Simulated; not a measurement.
# ZnHO6Sr2, a composed functional: a self-consistent calculation at fixed positions

Program: an electronic-structure code (development build), plane waves with its own PAW datasets. The cell is a known structure type with other elements put in, at an estimated volume. It was generated, and needn't be a real material.

## Input

Lengths are in Å, energies in eV and positions fractional. Keys for the starting density, mixing and convergence are left out.

```yaml
crystal:
  lattice:
    - [0.0, 3.92283, 3.92283]
    - [3.92283, 0.0, 3.92283]
    - [3.92283, 3.92283, 0.0]
  atoms:
    - { symbol: Zn, position: [0.5, 0.5, 0.5] }
    - { symbol: H, position: [0.0, 0.0, 0.0] }
    - { symbol: O, position: [0.725, 0.275, 0.275] }
    - { symbol: O, position: [0.275, 0.725, 0.275] }
    - { symbol: O, position: [0.275, 0.725, 0.725] }
    - { symbol: O, position: [0.725, 0.275, 0.725] }
    - { symbol: O, position: [0.275, 0.275, 0.725] }
    - { symbol: O, position: [0.725, 0.725, 0.275] }
    - { symbol: Sr, position: [0.25, 0.25, 0.25] }
    - { symbol: Sr, position: [0.75, 0.75, 0.75] }
kpoints:
  mp_grid: { grid: [4, 4, 4], shift: [0.0, 0.0, 0.0] }
magnetization:
  spin_polarized: false
scf:
  occupations: { method: fermi_dirac, width: 0.0521 }
  lower_state_search: "off"
hamiltonian:
  pseudopotentials: { kind: paw }
  xc: { exchange: r2scan, correlation: pbe }
basis:
  ecutwfc: 500
```

## Result

- Free energy: -13853.9708 eV per cell, -1385.3971 eV per atom (its zero depends on the PAW datasets)
- Energy extrapolated to zero smearing: -13853.9152 eV per cell
- Valence electrons: 69
- k-points at the start of the run: 8
- Spin: not polarised

Electrons near each atom are the smooth valence density's integral over a sphere (radii in Å: Zn 1.40, H 0.66, O 0.95, Sr 1.40). The spheres may overlap, only waves up to 11 Å⁻¹ are summed, and the values aren't ionic charges.

| Atom | Electrons |
|---|---|
| Zn 1 | 14.61 |
| H 2 | 0.30 |
| O 3 | 5.58 |
| O 4 | 5.58 |
| O 5 | 5.58 |
| O 6 | 5.58 |
| O 7 | 5.58 |
| O 8 | 5.58 |
| Sr 9 | 7.98 |
| Sr 10 | 7.98 |

Long-wave Fourier components of the smooth valence density, as its integral over the cell times exp(-iG·r), in electrons:

| h k l | d, Å | Re | Im |
|---|---|---|---|
| 0 0 1 | 4.530 | -14.1 | 0.00 |
| 0 1 0 | 4.530 | -14.1 | 0.00 |
| 1 0 0 | 4.530 | -14.1 | 0.00 |
| 1 1 1 | 4.530 | -14.1 | 0.00 |
| 0 1 1 | 3.923 | 8.45 | 0.00 |
| 1 0 1 | 3.923 | 8.45 | 0.00 |
| 1 1 0 | 3.923 | 8.45 | 0.00 |
| 0 1 -1 | 2.774 | 8.93 | 0.00 |
| 1 0 -1 | 2.774 | 8.93 | 0.00 |
| 1 1 2 | 2.774 | 8.93 | 0.00 |
| 1 2 1 | 2.774 | 8.93 | 0.00 |
| 1 -1 0 | 2.774 | 8.93 | 0.00 |
| 2 1 1 | 2.774 | 8.93 | 0.00 |
| 0 1 2 | 2.366 | -5.73 | 0.00 |

This state isn't known to be the ground state.
